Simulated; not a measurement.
# SeHgGe2Ag2La2, PBE: a self-consistent calculation at fixed positions

Program: an electronic-structure code (development build), plane waves with its own PAW datasets. The cell is a stack of two films. It was generated, and needn't be a real material.

## Input

Lengths are in Å, energies in eV and positions fractional. Keys for the starting density, mixing and convergence are left out.

```yaml
crystal:
  lattice:
    - [4.501934, -0.019383, 0.065789]
    - [2.234181, 3.86647, 0.016726]
    - [0.181351, -0.051463, 12.311015]
  atoms:
    - { symbol: Se, position: [0.808955, 0.091681, 0.167186] }
    - { symbol: Hg, position: [0.483159, 0.712625, 0.104956] }
    - { symbol: Ge, position: [0.452714, 0.517004, 0.371324] }
    - { symbol: Ge, position: [0.773495, 0.908459, 0.716214] }
    - { symbol: Ag, position: [0.439789, 0.508226, 0.741702] }
    - { symbol: Ag, position: [0.842033, 0.818161, 0.378396] }
    - { symbol: La, position: [0.139588, 0.170151, 0.900499] }
    - { symbol: La, position: [0.07582, 0.232138, 0.570636] }
kpoints:
  mp_grid: { grid: [5, 5, 2], shift: [0.0, 0.5, 0.0] }
magnetization:
  spin_polarized: false
scf:
  occupations: { method: fermi_dirac }
  lower_state_search: "off"
hamiltonian:
  pseudopotentials: { kind: paw }
  xc: pbe
basis:
  ecutwfc: 420
```

## Result

- Free energy: -55555.6454 eV per cell, -6944.4557 eV per atom (its zero depends on the PAW datasets)
- Energy extrapolated to zero smearing: -55555.5535 eV per cell
- Valence electrons: 124
- k-points at the start of the run: 26
- Spin: not polarised

Electrons near each atom are the smooth valence density's integral over a sphere (radii in Å: Se 1.40, Hg 1.40, Ge 1.40, Ag 1.40, La 1.40). The spheres may overlap, only waves up to 11 Å⁻¹ are summed, and the values aren't ionic charges.

| Atom | Electrons |
|---|---|
| Se 1 | 14.96 |
| Hg 2 | 18.65 |
| Ge 3 | 12.82 |
| Ge 4 | 13.13 |
| Ag 5 | 18.29 |
| Ag 6 | 18.15 |
| La 7 | 8.13 |
| La 8 | 8.16 |

Long-wave Fourier components of the smooth valence density, as its integral over the cell times exp(-iG·r), in electrons:

| h k l | d, Å | Re | Im |
|---|---|---|---|
| 0 0 1 | 12.307 | -4.51 | -5.88 |
| 0 0 2 | 6.153 | -23.4 | -5.48 |
| 0 0 3 | 4.102 | 5.33 | -45.0 |
| 1 0 0 | 3.906 | -16.1 | 17.7 |
| 1 1 0 | 3.878 | 23.2 | 11.9 |
| 0 1 0 | 3.876 | 0.19 | 18.4 |
| 1 0 1 | 3.755 | 4.22 | -5.99 |
| 1 1 1 | 3.721 | 6.03 | -26.0 |
| 0 1 -1 | 3.706 | -5.35 | 4.35 |
| 1 0 -1 | 3.692 | -22.2 | -4.38 |
| 0 1 1 | 3.688 | 17.0 | -9.47 |
| 1 1 -1 | 3.676 | 8.93 | -12.7 |
| 1 0 2 | 3.343 | 14.9 | -4.55 |
| 1 1 2 | 3.312 | -29.4 | -32.6 |

This state isn't known to be the ground state.
